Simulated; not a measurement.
# Hg2Br8K2, PBE: a self-consistent calculation at fixed positions

Program: an electronic-structure code (development build), plane waves with its own PAW datasets. The cell is a known structure type with other elements put in, then strained and with its atoms displaced. It was generated, and needn't be a real material.

## Input

Lengths are in Å, energies in eV and positions fractional. Keys for the starting density, mixing and convergence are left out.

```yaml
crystal:
  lattice:
    - [-0.23617, 7.012905, 0.207319]
    - [6.932232, -0.23617, 0.098687]
    - [3.238296, 3.157841, -7.741441]
  atoms:
    - { symbol: Hg, position: [0.356361, 0.105971, 0.755878] }
    - { symbol: Hg, position: [0.616884, 0.874715, 0.258832] }
    - { symbol: Br, position: [0.705504, 0.374044, 0.575679] }
    - { symbol: Br, position: [0.868984, 0.710347, 0.078441] }
    - { symbol: Br, position: [0.197237, 0.057175, 0.577152] }
    - { symbol: Br, position: [0.541025, 0.204226, 0.082341] }
    - { symbol: Br, position: [0.285536, 0.638946, 0.427035] }
    - { symbol: Br, position: [0.118356, 0.281842, 0.923067] }
    - { symbol: Br, position: [0.797292, 0.956285, 0.423674] }
    - { symbol: Br, position: [0.441684, 0.793949, 0.927236] }
    - { symbol: K, position: [0.888831, 0.632582, 0.744919] }
    - { symbol: K, position: [0.11396, 0.369409, 0.249066] }
kpoints:
  mp_grid: { grid: [3, 3, 3], shift: [0.5, 0.5, 0.5] }
magnetization:
  spin_polarized: false
scf:
  occupations: { method: fermi_dirac }
  lower_state_search: "off"
hamiltonian:
  pseudopotentials: { kind: paw }
  xc: pbe
basis:
  ecutwfc: 420
```

## Result

- Free energy: -52974.8374 eV per cell, -4414.5698 eV per atom (its zero depends on the PAW datasets)
- Energy extrapolated to zero smearing: -52974.6293 eV per cell
- Valence electrons: 114
- k-points at the start of the run: 14
- Spin: not polarised

Electrons near each atom are the smooth valence density's integral over a sphere (radii in Å: Hg 1.40, Br 1.40, K 1.40). The spheres may overlap, only waves up to 11 Å⁻¹ are summed, and the values aren't ionic charges.

| Atom | Electrons |
|---|---|
| Hg 1 | 18.79 |
| Hg 2 | 18.75 |
| Br 3 | 6.02 |
| Br 4 | 6.03 |
| Br 5 | 6.21 |
| Br 6 | 6.05 |
| Br 7 | 6.10 |
| Br 8 | 6.06 |
| Br 9 | 6.14 |
| Br 10 | 6.09 |
| K 11 | 7.85 |
| K 12 | 7.85 |

Long-wave Fourier components of the smooth valence density, as its integral over the cell times exp(-iG·r), in electrons:

| h k l | d, Å | Re | Im |
|---|---|---|---|
| 0 0 1 | 7.881 | -0.70 | -0.25 |
| 1 0 0 | 6.538 | -14.7 | -2.40 |
| 0 1 0 | 6.409 | 20.0 | 1.46 |
| 0 1 1 | 6.263 | 15.6 | 0.14 |
| 1 0 1 | 6.253 | 18.5 | 1.04 |
| 1 -1 0 | 5.096 | -1.25 | -0.27 |
| 1 1 1 | 4.756 | 0.67 | 0.18 |
| 1 0 -1 | 4.327 | -20.7 | -3.71 |
| 1 -1 -1 | 4.321 | -44.0 | -2.23 |
| 0 1 -1 | 4.248 | -17.1 | -2.12 |
| 1 -1 1 | 4.239 | 42.7 | -0.24 |
| 1 1 0 | 4.189 | -42.2 | -4.77 |
| 0 1 2 | 4.123 | -20.1 | 1.80 |
| 1 0 2 | 4.084 | 17.2 | -0.17 |

This state isn't known to be the ground state.
